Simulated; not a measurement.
# Ge4Cu4Tb3, PBE: a self-consistent calculation at fixed positions

Program: an electronic-structure code (development build), plane waves with its own PAW datasets. The cell is a slab in vacuum. It was generated, and needn't be a real material.

## Input

Lengths are in Å, energies in eV and positions fractional. Keys for the starting density, mixing and convergence are left out.

```yaml
crystal:
  lattice:
    - [6.527692, 0.0, 0.0]
    - [0.022126, -4.23501, 0.0]
    - [0.0, 0.0, 16.939151]
  atoms:
    - { symbol: Ge, position: [0.628784, 0.365543, 0.128783] }
    - { symbol: Ge, position: [0.039928, 0.334161, 0.110136] }
    - { symbol: Cu, position: [0.646025, 0.86815, 0.387179] }
    - { symbol: Cu, position: [0.552105, 0.40349, 0.265924] }
    - { symbol: Cu, position: [0.106034, 0.901256, 0.401452] }
    - { symbol: Cu, position: [0.168073, 0.330131, 0.264686] }
    - { symbol: Tb, position: [0.340243, 0.833418, 0.119388] }
    - { symbol: Tb, position: [0.86558, 0.845365, 0.250535] }
    - { symbol: Tb, position: [0.824682, 0.816461, 0.022868] }
    - { symbol: Ge, position: [0.356379, 0.890479, 0.29494] }
    - { symbol: Ge, position: [0.868386, 0.418574, 0.350504] }
kpoints:
  mp_grid: { grid: [3, 4, 1], shift: [0.5, 0.5, 0.0] }
magnetization:
  spin_polarized: false
scf:
  occupations: { method: fermi_dirac }
  lower_state_search: "off"
hamiltonian:
  pseudopotentials: { kind: paw }
  xc: pbe
basis:
  ecutwfc: 420
```

## Result

- Free energy: -73496.6494 eV per cell, -6681.5136 eV per atom (its zero depends on the PAW datasets)
- Energy extrapolated to zero smearing: -73495.3942 eV per cell
- Valence electrons: 189
- k-points at the start of the run: 6
- Spin: not polarised

Electrons near each atom are the smooth valence density's integral over a sphere (radii in Å: Ge 1.40, Cu 1.40, Tb 1.40). The spheres may overlap, only waves up to 11 Å⁻¹ are summed, and the values aren't ionic charges.

| Atom | Electrons |
|---|---|
| Ge 1 | 13.08 |
| Ge 2 | 13.00 |
| Cu 3 | 18.38 |
| Cu 4 | 18.76 |
| Cu 5 | 18.26 |
| Cu 6 | 18.69 |
| Tb 7 | 16.92 |
| Tb 8 | 17.04 |
| Tb 9 | 16.88 |
| Ge 10 | 13.17 |
| Ge 11 | 13.12 |

Long-wave Fourier components of the smooth valence density, as its integral over the cell times exp(-iG·r), in electrons:

| h k l | d, Å | Re | Im |
|---|---|---|---|
| 0 0 1 | 16.939 | 6.88 | -138 |
| 0 0 2 | 8.470 | -40.1 | 13.2 |
| 1 0 0 | 6.528 | 9.03 | 12.0 |
| 1 0 1 | 6.091 | -0.15 | 4.50 |
| 1 0 -1 | 6.091 | -1.65 | 4.44 |
| 0 0 3 | 5.646 | 34.4 | -16.2 |
| 1 0 2 | 5.170 | 4.20 | 20.7 |
| 1 0 -2 | 5.170 | 21.2 | 5.22 |
| 1 0 3 | 4.270 | 16.5 | 7.65 |
| 1 0 -3 | 4.270 | 2.73 | 27.4 |
| 0 1 0 | 4.235 | 9.48 | 18.4 |
| 0 0 4 | 4.235 | -12.5 | -27.6 |
| 0 1 1 | 4.109 | -10.5 | -3.79 |
| 0 1 -1 | 4.109 | -14.5 | -6.34 |

This state isn't known to be the ground state.
